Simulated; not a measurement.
# K2Zn2As2, a composed functional: a self-consistent calculation at fixed positions

Program: an electronic-structure code (development build), plane waves with its own PAW datasets. The cell matches entry 7221178 of the Crystallography Open Database, at 1.002 times its volume per atom.

## Input

Lengths are in Å, energies in eV and positions fractional. Keys for the starting density, mixing and convergence are left out.

```yaml
crystal:
  lattice:
    - [4.23218, 0.0, 0.0]
    - [-2.11609, 3.665178, 0.0]
    - [0.0, 0.0, 10.239275]
  atoms:
    - { symbol: K, position: [0.0, 0.0, 0.0] }
    - { symbol: K, position: [0.0, 0.0, 0.5] }
    - { symbol: Zn, position: [0.3333, 0.6667, 0.75] }
    - { symbol: Zn, position: [0.6666, 0.3333, 0.25] }
    - { symbol: As, position: [0.3333, 0.6667, 0.25] }
    - { symbol: As, position: [0.6666, 0.3333, 0.75] }
kpoints:
  mp_grid: { grid: [5, 5, 2], shift: [0.0, 0.0, 0.5] }
magnetization:
  spin_polarized: false
scf:
  occupations: { method: fermi_dirac, width: 0.1015 }
  lower_state_search: "off"
hamiltonian:
  pseudopotentials: { kind: paw }
  xc:
    exchange: { pbe: { weight: 1.0, kappa: 0.635, mu: 0.1228 } }
    correlation: pbe
basis:
  ecutwfc: 420
```

## Result

- Free energy: -19185.2306 eV per cell, -3197.5384 eV per atom (its zero depends on the PAW datasets)
- Energy extrapolated to zero smearing: -19185.2270 eV per cell
- Valence electrons: 72
- k-points at the start of the run: 9
- Spin: not polarised

Electrons near each atom are the smooth valence density's integral over a sphere (radii in Å: K 1.40, Zn 1.40, As 1.40). The spheres may overlap, only waves up to 11 Å⁻¹ are summed, and the values aren't ionic charges.

| Atom | Electrons |
|---|---|
| K 1 | 7.83 |
| K 2 | 7.83 |
| Zn 3 | 11.35 |
| Zn 4 | 11.35 |
| As 5 | 14.16 |
| As 6 | 14.16 |

Long-wave Fourier components of the smooth valence density, as its integral over the cell times exp(-iG·r), in electrons:

| h k l | d, Å | Re | Im |
|---|---|---|---|
| 0 0 2 | 5.120 | -32.7 | 0.00 |
| 0 1 0 | 3.665 | -8.82 | 0.00 |
| 1 0 0 | 3.665 | -8.83 | -0.01 |
| 1 -1 0 | 3.665 | -8.83 | -0.01 |
| 0 1 1 | 3.451 | 3.48 | 0.00 |
| 0 1 -1 | 3.451 | -3.48 | 0.00 |
| 1 0 1 | 3.451 | -3.48 | 0.00 |
| 1 0 -1 | 3.451 | 3.48 | 0.00 |
| 1 -1 1 | 3.451 | 3.48 | 0.00 |
| 1 -1 -1 | 3.451 | -3.48 | 0.00 |
| 0 1 2 | 2.980 | 28.4 | 0.00 |
| 0 1 -2 | 2.980 | 28.4 | 0.00 |
| 1 0 2 | 2.980 | 28.4 | 0.01 |
| 1 0 -2 | 2.980 | 28.4 | 0.01 |

This state isn't known to be the ground state.
